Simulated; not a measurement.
# BeNa3F6, a composed functional: a self-consistent calculation at fixed positions

Program: an electronic-structure code (development build), plane waves with its own PAW datasets. The cell is a known structure type with other elements put in, then strained and with its atoms displaced. It was generated, and needn't be a real material.

## Input

Lengths are in Å, energies in eV and positions fractional. Keys for the starting density, mixing and convergence are left out.

```yaml
crystal:
  lattice:
    - [-0.008401, 5.654551, 0.056972]
    - [2.864333, -2.791194, 3.853471]
    - [2.78364, 2.782785, -3.802307]
  atoms:
    - { symbol: Be, position: [0.995175, 0.035921, 0.03792] }
    - { symbol: Na, position: [0.51957, 0.509591, 0.502434] }
    - { symbol: Na, position: [0.7836, 0.271037, 0.758655] }
    - { symbol: Na, position: [0.250456, 0.771471, 0.30527] }
    - { symbol: F, position: [0.214285, 0.218437, 0.778443] }
    - { symbol: F, position: [0.784698, 0.787975, 0.21933] }
    - { symbol: F, position: [0.21018, 0.268157, 0.248497] }
    - { symbol: F, position: [0.771108, 0.76056, 0.756813] }
    - { symbol: F, position: [0.807776, 0.217154, 0.19288] }
    - { symbol: F, position: [0.171509, 0.763304, 0.783075] }
kpoints:
  mp_grid: { grid: [4, 4, 4], shift: [0.5, 0.5, 0.0] }
magnetization:
  spin_polarized: false
scf:
  occupations: { method: fermi_dirac }
  lower_state_search: "off"
hamiltonian:
  pseudopotentials: { kind: paw }
  xc: { exchange: rpbe, correlation: pbe }
basis:
  ecutwfc: 420
```

## Result

- Free energy: -9431.1322 eV per cell, -943.1132 eV per atom (its zero depends on the PAW datasets)
- Energy extrapolated to zero smearing: -9431.0035 eV per cell
- Valence electrons: 71
- k-points at the start of the run: 32
- Spin: not polarised

Electrons near each atom are the smooth valence density's integral over a sphere (radii in Å: Be 1.31, Na 1.40, F 0.96). The spheres may overlap, only waves up to 11 Å⁻¹ are summed, and the values aren't ionic charges.

| Atom | Electrons |
|---|---|
| Be 1 | 4.86 |
| Na 2 | 8.65 |
| Na 3 | 8.13 |
| Na 4 | 8.14 |
| F 5 | 6.70 |
| F 6 | 6.71 |
| F 7 | 6.72 |
| F 8 | 6.65 |
| F 9 | 6.78 |
| F 10 | 6.65 |

Long-wave Fourier components of the smooth valence density, as its integral over the cell times exp(-iG·r), in electrons:

| h k l | d, Å | Re | Im |
|---|---|---|---|
| 1 0 0 | 4.605 | 5.54 | 1.29 |
| 0 1 0 | 4.597 | -2.39 | 0.29 |
| 0 0 1 | 4.516 | -2.64 | 0.59 |
| 1 -1 1 | 4.515 | 2.96 | 1.28 |
| 1 -1 0 | 4.002 | 7.60 | 1.46 |
| 1 0 1 | 3.989 | 6.56 | 4.59 |
| 0 1 -1 | 3.855 | 6.84 | -2.06 |
| 2 -1 1 | 2.827 | 12.3 | -7.54 |
| 0 1 1 | 2.824 | 9.39 | -5.28 |
| 1 1 0 | 2.811 | 9.28 | -2.58 |
| 1 0 -1 | 2.779 | 11.8 | 1.53 |
| 1 -2 1 | 2.775 | 10.3 | 1.07 |
| 1 -1 2 | 2.735 | 8.96 | -5.25 |
| 2 0 1 | 2.418 | -2.58 | 2.57 |

This state isn't known to be the ground state.
